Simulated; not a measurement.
# Mo4In2O16Rb2, PBE: a self-consistent calculation at fixed positions

Program: an electronic-structure code (development build), plane waves with its own PAW datasets. The cell is strained, with displaced atoms. It was generated, and needn't be a real material.

## Input

Lengths are in Å, energies in eV and positions fractional. Keys for the starting density, mixing and convergence are left out.

```yaml
crystal:
  lattice:
    - [8.638748, 5.38489, -0.083072]
    - [-2.825813, 5.291759, 0.100166]
    - [-0.120064, 0.082252, 7.856309]
  atoms:
    - { symbol: Mo, position: [0.165762, 0.511522, 0.245909] }
    - { symbol: Mo, position: [0.663638, 0.007437, 0.244943] }
    - { symbol: Mo, position: [0.335633, 0.992886, 0.756034] }
    - { symbol: Mo, position: [0.834543, 0.504533, 0.762041] }
    - { symbol: In, position: [0.003823, 0.003624, 0.99883] }
    - { symbol: In, position: [0.498001, 0.495106, 0.998683] }
    - { symbol: O, position: [0.166556, 0.505977, 0.486578] }
    - { symbol: O, position: [0.666048, 0.997452, 0.48936] }
    - { symbol: O, position: [0.335054, 0.990975, 0.496186] }
    - { symbol: O, position: [0.834326, 0.505982, 0.500118] }
    - { symbol: Rb, position: [0.006942, 0.993744, 0.504882] }
    - { symbol: Rb, position: [0.496669, 0.499946, 0.50972] }
    - { symbol: O, position: [0.077471, 0.230026, 0.181152] }
    - { symbol: O, position: [0.581295, 0.730409, 0.168736] }
    - { symbol: O, position: [0.351624, 0.501751, 0.173811] }
    - { symbol: O, position: [0.844995, 0.009414, 0.171857] }
    - { symbol: O, position: [0.076164, 0.772608, 0.178942] }
    - { symbol: O, position: [0.581351, 0.283122, 0.172165] }
    - { symbol: O, position: [0.154288, 0.00834, 0.827244] }
    - { symbol: O, position: [0.647925, 0.505654, 0.826569] }
    - { symbol: O, position: [0.425824, 0.27505, 0.822257] }
    - { symbol: O, position: [0.916885, 0.770302, 0.831016] }
    - { symbol: O, position: [0.427621, 0.712213, 0.825285] }
    - { symbol: O, position: [0.920944, 0.228834, 0.811211] }
kpoints:
  mp_grid: { grid: [2, 3, 3], shift: [0.0, 0.5, 0.0] }
magnetization:
  spin_polarized: false
scf:
  occupations: { method: fermi_dirac }
  lower_state_search: "off"
hamiltonian:
  pseudopotentials: { kind: paw }
  xc: pbe
basis:
  ecutwfc: 420
```

## Result

- Free energy: -46631.2167 eV per cell, -1942.9674 eV per atom (its zero depends on the PAW datasets)
- Energy extrapolated to zero smearing: -46631.2165 eV per cell
- Valence electrons: 196
- k-points at the start of the run: 10
- Spin: not polarised

Electrons near each atom are the smooth valence density's integral over a sphere (radii in Å: Mo 1.40, In 1.40, O 0.95, Rb 1.40). The spheres may overlap, only waves up to 11 Å⁻¹ are summed, and the values aren't ionic charges.

| Atom | Electrons |
|---|---|
| Mo 1 | 13.04 |
| Mo 2 | 12.94 |
| Mo 3 | 12.65 |
| Mo 4 | 12.88 |
| In 5 | 11.73 |
| In 6 | 12.08 |
| O 7 | 5.51 |
| O 8 | 5.48 |
| O 9 | 5.40 |
| O 10 | 5.40 |
| Rb 11 | 7.46 |
| Rb 12 | 7.46 |
| O 13 | 5.55 |
| O 14 | 5.56 |
| O 15 | 5.62 |
| O 16 | 5.61 |
| O 17 | 5.72 |
| O 18 | 5.71 |
| O 19 | 5.63 |
| O 20 | 5.62 |
| O 21 | 5.55 |
| O 22 | 5.60 |
| O 23 | 5.67 |
| O 24 | 5.68 |

Long-wave Fourier components of the smooth valence density, as its integral over the cell times exp(-iG·r), in electrons:

| h k l | d, Å | Re | Im |
|---|---|---|---|
| 1 0 0 | 10.156 | -0.82 | -0.11 |
| 0 0 1 | 7.852 | 17.9 | -0.08 |
| 1 0 -1 | 6.266 | -0.25 | 1.80 |
| 1 0 1 | 6.159 | -1.16 | 0.35 |
| 0 1 0 | 5.983 | -1.17 | 1.25 |
| 1 1 0 | 5.314 | 20.7 | 0.15 |
| 2 0 0 | 5.078 | 19.3 | -0.81 |
| 1 -1 0 | 5.010 | 18.3 | -0.42 |
| 0 1 1 | 4.840 | -1.09 | -1.45 |
| 0 1 -1 | 4.682 | -0.59 | -0.26 |
| 1 1 1 | 4.444 | 72.9 | -0.43 |
| 1 1 -1 | 4.358 | -23.3 | -0.38 |
| 2 0 -1 | 4.299 | 72.4 | -1.54 |
| 1 -1 -1 | 4.297 | -20.1 | -3.32 |

This state isn't known to be the ground state.
